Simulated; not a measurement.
# Rh2OsSi2, a composed functional: a self-consistent calculation at fixed positions

Program: an electronic-structure code (development build), plane waves with its own PAW datasets. The cell is a known structure type with other elements put in, at an estimated volume. It was generated, and needn't be a real material.

## Input

Lengths are in Å, energies in eV and positions fractional. Keys for the starting density, mixing and convergence are left out.

```yaml
crystal:
  lattice:
    - [0.0, 3.81968694, 0.0]
    - [3.81968694, 0.0, 0.0]
    - [1.90984397, 1.90984397, -4.70719427]
  atoms:
    - { symbol: Rh, position: [0.75, 0.25, 0.5] }
    - { symbol: Rh, position: [0.25, 0.75, 0.5] }
    - { symbol: Os, position: [0.0, 0.0, 0.0] }
    - { symbol: Si, position: [0.377, 0.377, 0.246] }
    - { symbol: Si, position: [0.623, 0.623, 0.754] }
kpoints:
  mp_grid: { grid: [5, 5, 4], shift: [0.0, 0.0, 0.0] }
magnetization:
  spin_polarized: false
scf:
  occupations: { method: fermi_dirac, width: 0.0121 }
  lower_state_search: "off"
hamiltonian:
  pseudopotentials: { kind: paw }
  xc: { exchange: rpw86, correlation: pbe }
basis:
  ecutwfc: 420
```

## Result

- Free energy: -25647.8625 eV per cell, -5129.5725 eV per atom (its zero depends on the PAW datasets)
- Energy extrapolated to zero smearing: -25647.8597 eV per cell
- Valence electrons: 58
- k-points at the start of the run: 33
- Spin: not polarised

Electrons near each atom are the smooth valence density's integral over a sphere (radii in Å: Rh 1.40, Os 1.40, Si 1.40). The spheres may overlap, only waves up to 11 Å⁻¹ are summed, and the values aren't ionic charges.

| Atom | Electrons |
|---|---|
| Rh 1 | 16.99 |
| Rh 2 | 16.99 |
| Os 3 | 14.49 |
| Si 4 | 4.47 |
| Si 5 | 4.47 |

Long-wave Fourier components of the smooth valence density, as its integral over the cell times exp(-iG·r), in electrons:

| h k l | d, Å | Re | Im |
|---|---|---|---|
| 0 0 1 | 4.707 | -15.2 | 0.00 |
| 0 1 0 | 3.539 | 8.21 | 0.00 |
| 0 1 1 | 3.539 | 8.21 | 0.00 |
| 1 0 0 | 3.539 | 8.21 | 0.00 |
| 1 0 1 | 3.539 | 8.21 | 0.00 |
| 1 1 1 | 2.701 | -9.89 | 0.00 |
| 1 -1 0 | 2.701 | -9.89 | 0.00 |
| 0 1 2 | 2.425 | 7.69 | 0.00 |
| 0 1 -1 | 2.425 | 7.69 | 0.00 |
| 1 0 2 | 2.425 | 7.69 | 0.00 |
| 1 0 -1 | 2.425 | 7.69 | 0.00 |
| 0 0 2 | 2.354 | 22.6 | 0.00 |
| 1 1 0 | 2.343 | 23.2 | 0.00 |
| 1 1 2 | 2.343 | 23.2 | 0.00 |

This state isn't known to be the ground state.
